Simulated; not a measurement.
# WRb2Cl6Tl, a composed functional: a self-consistent calculation at fixed positions

Program: an electronic-structure code (development build), plane waves with its own PAW datasets. The cell is a crystal's, with a point defect. It was generated, and needn't be a real material.

## Input

Lengths are in Å, energies in eV and positions fractional. Keys for the starting density, mixing and convergence are left out.

```yaml
crystal:
  lattice:
    - [0.033983, 4.998759, 5.018772]
    - [5.042536, 0.016668, 5.036088]
    - [5.04493, 5.018469, 0.014273]
  atoms:
    - { symbol: W, position: [0.012474, 0.005046, 0.993094] }
    - { symbol: Rb, position: [0.254303, 0.252325, 0.234341] }
    - { symbol: Rb, position: [0.757675, 0.75083, 0.752822] }
    - { symbol: Cl, position: [0.232813, 0.761154, 0.759778] }
    - { symbol: Cl, position: [0.760006, 0.237818, 0.755656] }
    - { symbol: Cl, position: [0.770395, 0.231215, 0.235686] }
    - { symbol: Cl, position: [0.23633, 0.759876, 0.232409] }
    - { symbol: Cl, position: [0.769073, 0.757429, 0.237275] }
    - { symbol: Cl, position: [0.229924, 0.239031, 0.775553] }
    - { symbol: Tl, position: [0.663453, 0.287092, 0.506816] }
kpoints:
  mp_grid: { grid: [3, 3, 3], shift: [0.5, 0.5, 0.5] }
magnetization:
  spin_polarized: false
scf:
  occupations: { method: fermi_dirac }
  lower_state_search: "off"
hamiltonian:
  pseudopotentials: { kind: paw }
  xc: { exchange: r2scan, correlation: pbe }
basis:
  ecutwfc: 500
```

## Result

- Free energy: -34911.5877 eV per cell, -3491.1588 eV per atom (its zero depends on the PAW datasets)
- Energy extrapolated to zero smearing: -34911.4565 eV per cell
- Valence electrons: 87
- k-points at the start of the run: 14
- Spin: not polarised

Electrons near each atom are the smooth valence density's integral over a sphere (radii in Å: W 1.40, Rb 1.40, Cl 1.28, Tl 1.40). The spheres may overlap, only waves up to 11 Å⁻¹ are summed, and the values aren't ionic charges.

| Atom | Electrons |
|---|---|
| W 1 | 12.69 |
| Rb 2 | 7.46 |
| Rb 3 | 7.47 |
| Cl 4 | 6.31 |
| Cl 5 | 6.74 |
| Cl 6 | 7.11 |
| Cl 7 | 6.35 |
| Cl 8 | 6.30 |
| Cl 9 | 6.41 |
| Tl 10 | 12.50 |

Long-wave Fourier components of the smooth valence density, as its integral over the cell times exp(-iG·r), in electrons:

| h k l | d, Å | Re | Im |
|---|---|---|---|
| 1 1 1 | 5.817 | 2.57 | -3.44 |
| 0 0 1 | 5.795 | 4.84 | 0.97 |
| 0 1 0 | 5.791 | 11.5 | -10.3 |
| 1 0 0 | 5.764 | 9.73 | 7.91 |
| 0 1 1 | 5.027 | 12.0 | 9.03 |
| 1 1 0 | 5.020 | 18.6 | 2.71 |
| 1 0 1 | 5.000 | 14.0 | -9.99 |
| 1 2 1 | 3.563 | 9.81 | 7.24 |
| 1 1 2 | 3.558 | 18.0 | 0.16 |
| 0 1 -1 | 3.544 | 11.7 | 6.61 |
| 2 1 1 | 3.542 | 16.0 | -7.43 |
| 1 0 -1 | 3.541 | 14.8 | -8.87 |
| 1 -1 0 | 3.532 | 4.57 | -6.10 |
| 1 2 2 | 3.040 | 7.36 | -7.50 |

This state isn't known to be the ground state.
